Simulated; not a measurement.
# Sb2Cd2Br2S4P2Se2Te, a composed functional: a self-consistent calculation at fixed positions

Program: an electronic-structure code (development build), plane waves with its own PAW datasets. The cell is a stack of two films. It was generated, and needn't be a real material.

## Input

Lengths are in Å, energies in eV and positions fractional. Keys for the starting density, mixing and convergence are left out.

```yaml
crystal:
  lattice:
    - [3.792102, -0.025048, 0.009319]
    - [-0.060745, 9.48942, -0.052673]
    - [0.025213, -0.058761, 10.584289]
  atoms:
    - { symbol: Sb, position: [0.807364, 0.295394, 0.046167] }
    - { symbol: Sb, position: [0.81665, 0.901989, 0.579675] }
    - { symbol: Cd, position: [0.270832, 0.587644, 0.317445] }
    - { symbol: Cd, position: [0.285845, 0.101291, 0.314236] }
    - { symbol: Br, position: [0.805807, 0.667946, 0.149187] }
    - { symbol: Br, position: [0.799614, 0.514425, 0.477212] }
    - { symbol: S, position: [0.774374, 0.044256, 0.129949] }
    - { symbol: S, position: [0.780358, 0.1375, 0.498825] }
    - { symbol: S, position: [0.271844, 0.334294, 0.213114] }
    - { symbol: S, position: [0.292091, 0.844972, 0.423741] }
    - { symbol: P, position: [0.741249, 0.360471, 0.756816] }
    - { symbol: P, position: [0.226702, 0.011256, 0.944661] }
    - { symbol: Se, position: [0.722556, 0.834209, 0.881561] }
    - { symbol: Se, position: [0.242762, 0.53889, 0.823129] }
    - { symbol: Te, position: [0.246323, 0.139508, 0.700563] }
kpoints:
  mp_grid: { grid: [5, 2, 2], shift: [0.5, 0.0, 0.5] }
magnetization:
  spin_polarized: false
scf:
  occupations: { method: fermi_dirac }
  lower_state_search: "off"
hamiltonian:
  pseudopotentials: { kind: paw }
  xc: { exchange: { rpw86: 0.77, rpbe: 0.23 }, correlation: pbe }
basis:
  ecutwfc: 420
```

## Result

- Free energy: -58460.9117 eV per cell, -3897.3941 eV per atom (its zero depends on the PAW datasets)
- Energy extrapolated to zero smearing: -58460.7909 eV per cell
- Valence electrons: 166
- k-points at the start of the run: 10
- Spin: not polarised

Electrons near each atom are the smooth valence density's integral over a sphere (radii in Å: Sb 1.40, Cd 1.40, Br 1.40, S 1.32, P 1.39, Se 1.40, Te 1.40). The spheres may overlap, only waves up to 11 Å⁻¹ are summed, and the values aren't ionic charges.

| Atom | Electrons |
|---|---|
| Sb 1 | 12.92 |
| Sb 2 | 13.05 |
| Cd 3 | 18.75 |
| Cd 4 | 18.71 |
| Br 5 | 6.08 |
| Br 6 | 6.11 |
| S 7 | 5.27 |
| S 8 | 5.38 |
| S 9 | 5.37 |
| S 10 | 5.35 |
| P 11 | 4.08 |
| P 12 | 4.10 |
| Se 13 | 14.76 |
| Se 14 | 14.74 |
| Te 15 | 14.03 |

Long-wave Fourier components of the smooth valence density, as its integral over the cell times exp(-iG·r), in electrons:

| h k l | d, Å | Re | Im |
|---|---|---|---|
| 0 0 1 | 10.584 | -4.34 | -5.99 |
| 0 1 0 | 9.488 | 10.2 | -4.72 |
| 0 1 -1 | 7.104 | -5.47 | -11.2 |
| 0 1 1 | 7.026 | -17.1 | 3.43 |
| 0 0 2 | 5.292 | -19.0 | 21.8 |
| 0 2 0 | 4.744 | 13.9 | -21.7 |
| 0 1 -2 | 4.644 | 31.4 | 19.4 |
| 0 1 2 | 4.600 | -10.0 | -7.88 |
| 0 2 -1 | 4.347 | 8.90 | 16.8 |
| 0 2 1 | 4.311 | -39.5 | 15.2 |
| 1 0 0 | 3.792 | 3.83 | -14.4 |
| 1 0 1 | 3.575 | -15.2 | 21.3 |
| 1 0 -1 | 3.564 | 16.9 | 12.6 |
| 0 2 -2 | 3.552 | -24.7 | 19.8 |

This state isn't known to be the ground state.
